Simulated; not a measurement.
# Ca6Au2Sn7, a composed functional: a self-consistent calculation at fixed positions

Program: an electronic-structure code (development build), plane waves with its own PAW datasets. The cell is a known structure type with other elements put in, then strained and with its atoms displaced. It was generated, and needn't be a real material.

## Input

Lengths are in Å, energies in eV and positions fractional. Keys for the starting density, mixing and convergence are left out.

```yaml
crystal:
  lattice:
    - [-0.052621, 4.67971, -0.007364]
    - [7.012819, -2.422044, -0.007619]
    - [0.861246, 0.010018, -12.645567]
  atoms:
    - { symbol: Ca, position: [0.628155, 0.30077, 0.009361] }
    - { symbol: Ca, position: [0.345587, 0.720571, 0.991426] }
    - { symbol: Ca, position: [0.421571, 0.903367, 0.714779] }
    - { symbol: Ca, position: [0.517299, 0.04665, 0.307505] }
    - { symbol: Ca, position: [0.174027, 0.376332, 0.699425] }
    - { symbol: Ca, position: [0.792309, 0.579754, 0.279609] }
    - { symbol: Au, position: [0.847211, 0.651229, 0.6135] }
    - { symbol: Au, position: [0.139596, 0.330129, 0.381023] }
    - { symbol: Sn, position: [0.8056, 0.648112, 0.820758] }
    - { symbol: Sn, position: [0.157579, 0.357455, 0.17257] }
    - { symbol: Sn, position: [0.999688, 0.02677, 0.877956] }
    - { symbol: Sn, position: [0.982777, 0.971115, 0.110783] }
    - { symbol: Sn, position: [0.682771, 0.3206, 0.502356] }
    - { symbol: Sn, position: [0.373039, 0.696073, 0.468591] }
    - { symbol: Sn, position: [0.042547, 0.011025, 0.494122] }
kpoints:
  mp_grid: { grid: [4, 3, 2], shift: [0.5, 0.5, 0.5] }
magnetization:
  spin_polarized: false
scf:
  occupations: { method: methfessel_paxton, width: 0.0219 }
  lower_state_search: "off"
hamiltonian:
  pseudopotentials: { kind: paw }
  xc: { exchange: { b88: 0.54, pbe: 0.46 }, correlation: pbesol }
basis:
  ecutwfc: 420
```

## Result

- Free energy: -79631.6150 eV per cell, -5308.7743 eV per atom (its zero depends on the PAW datasets)
- Energy extrapolated to zero smearing: -79631.6151 eV per cell
- Valence electrons: 196
- k-points at the start of the run: 12
- Spin: not polarised

Electrons near each atom are the smooth valence density's integral over a sphere (radii in Å: Ca 1.40, Au 1.40, Sn 1.40). The spheres may overlap, only waves up to 11 Å⁻¹ are summed, and the values aren't ionic charges.

| Atom | Electrons |
|---|---|
| Ca 1 | 8.42 |
| Ca 2 | 8.43 |
| Ca 3 | 8.45 |
| Ca 4 | 8.46 |
| Ca 5 | 8.39 |
| Ca 6 | 8.45 |
| Au 7 | 17.97 |
| Au 8 | 18.11 |
| Sn 9 | 12.46 |
| Sn 10 | 12.45 |
| Sn 11 | 12.36 |
| Sn 12 | 12.32 |
| Sn 13 | 12.36 |
| Sn 14 | 12.27 |
| Sn 15 | 12.33 |

Long-wave Fourier components of the smooth valence density, as its integral over the cell times exp(-iG·r), in electrons:

| h k l | d, Å | Re | Im |
|---|---|---|---|
| 0 0 1 | 12.644 | -26.6 | -2.43 |
| 0 1 0 | 6.968 | -8.81 | -0.16 |
| 0 0 2 | 6.322 | 15.4 | 4.84 |
| 0 1 1 | 6.291 | -13.2 | 3.19 |
| 0 1 -1 | 5.931 | 45.1 | 1.13 |
| 0 1 2 | 4.853 | 16.1 | 3.01 |
| 0 1 -2 | 4.528 | -1.65 | -6.58 |
| 1 -1 0 | 4.467 | 20.6 | -0.53 |
| 1 0 0 | 4.405 | 29.8 | -0.53 |
| 1 -1 -1 | 4.237 | -11.9 | -1.66 |
| 0 0 3 | 4.215 | -10.7 | -8.61 |
| 1 0 1 | 4.192 | -14.5 | 1.91 |
| 1 -1 1 | 4.186 | 26.7 | 3.74 |
| 1 0 -1 | 4.128 | 16.9 | 0.40 |

This state isn't known to be the ground state.
